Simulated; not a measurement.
# Ce6N6C2, PBE: a self-consistent calculation at fixed positions

Program: an electronic-structure code (development build), plane waves with its own PAW datasets. The cell is a known structure type with other elements put in, then strained and with its atoms displaced. It was generated, and needn't be a real material.

## Input

Lengths are in Å, energies in eV and positions fractional. Keys for the starting density, mixing and convergence are left out.

```yaml
crystal:
  lattice:
    - [6.967753, 4.909387, -0.013802]
    - [6.895537, -4.808268, -0.087517]
    - [0.029927, -0.030488, -4.050621]
  atoms:
    - { symbol: Ce, position: [0.368059, 0.354403, 0.002446] }
    - { symbol: Ce, position: [0.640152, 0.633537, 0.999989] }
    - { symbol: Ce, position: [0.209203, 0.782565, 0.517207] }
    - { symbol: Ce, position: [0.788553, 0.213298, 0.505754] }
    - { symbol: Ce, position: [0.121304, 0.131079, 0.023164] }
    - { symbol: Ce, position: [0.878486, 0.865646, 0.021118] }
    - { symbol: "N", position: [0.341189, 0.6634, 0.011696] }
    - { symbol: "N", position: [0.649717, 0.369209, 0.030754] }
    - { symbol: "N", position: [0.487579, 0.150639, 0.489301] }
    - { symbol: "N", position: [0.508119, 0.856025, 0.510779] }
    - { symbol: "N", position: [0.145527, 0.499292, 0.517855] }
    - { symbol: "N", position: [0.854373, 0.498997, 0.515879] }
    - { symbol: C, position: [0.502509, 0.003012, 0.464966] }
    - { symbol: C, position: [0.987108, 0.501178, 0.491304] }
kpoints:
  mp_grid: { grid: [3, 3, 5], shift: [0.5, 0.5, 0.0] }
magnetization:
  spin_polarized: false
scf:
  occupations: { method: fermi_dirac }
  lower_state_search: "off"
hamiltonian:
  pseudopotentials: { kind: paw }
  xc: pbe
basis:
  ecutwfc: 420
```

## Result

- Free energy: -42264.2250 eV per cell, -3018.8732 eV per atom (its zero depends on the PAW datasets)
- Energy extrapolated to zero smearing: -42263.5503 eV per cell
- Valence electrons: 110
- k-points at the start of the run: 23
- Spin: not polarised

Electrons near each atom are the smooth valence density's integral over a sphere (radii in Å: Ce 1.40, N 1.02, C 1.06). The spheres may overlap, only waves up to 11 Å⁻¹ are summed, and the values aren't ionic charges.

| Atom | Electrons |
|---|---|
| Ce 1 | 9.33 |
| Ce 2 | 9.45 |
| Ce 3 | 9.46 |
| Ce 4 | 9.43 |
| Ce 5 | 9.46 |
| Ce 6 | 9.46 |
| N 7 | 4.75 |
| N 8 | 4.81 |
| N 9 | 5.36 |
| N 10 | 5.28 |
| N 11 | 5.06 |
| N 12 | 5.50 |
| C 13 | 5.31 |
| C 14 | 5.20 |

Long-wave Fourier components of the smooth valence density, as its integral over the cell times exp(-iG·r), in electrons:

| h k l | d, Å | Re | Im |
|---|---|---|---|
| 1 0 0 | 8.012 | -2.56 | 0.44 |
| 0 1 0 | 7.901 | -4.29 | 0.10 |
| 1 1 0 | 6.931 | 6.81 | -0.46 |
| 1 -1 0 | 4.858 | -1.14 | -1.82 |
| 2 1 0 | 4.197 | 9.75 | -0.40 |
| 1 2 0 | 4.149 | 5.75 | 1.75 |
| 0 0 1 | 4.050 | 0.01 | -2.04 |
| 2 0 0 | 4.006 | -4.50 | 0.31 |
| 0 2 0 | 3.950 | -6.60 | -0.06 |
| 0 1 1 | 3.635 | -5.38 | -0.92 |
| 1 0 -1 | 3.620 | -4.59 | -0.74 |
| 1 0 1 | 3.609 | -3.16 | 0.48 |
| 0 1 -1 | 3.574 | -2.71 | 1.92 |
| 1 1 1 | 3.519 | 8.95 | -0.76 |

This state isn't known to be the ground state.
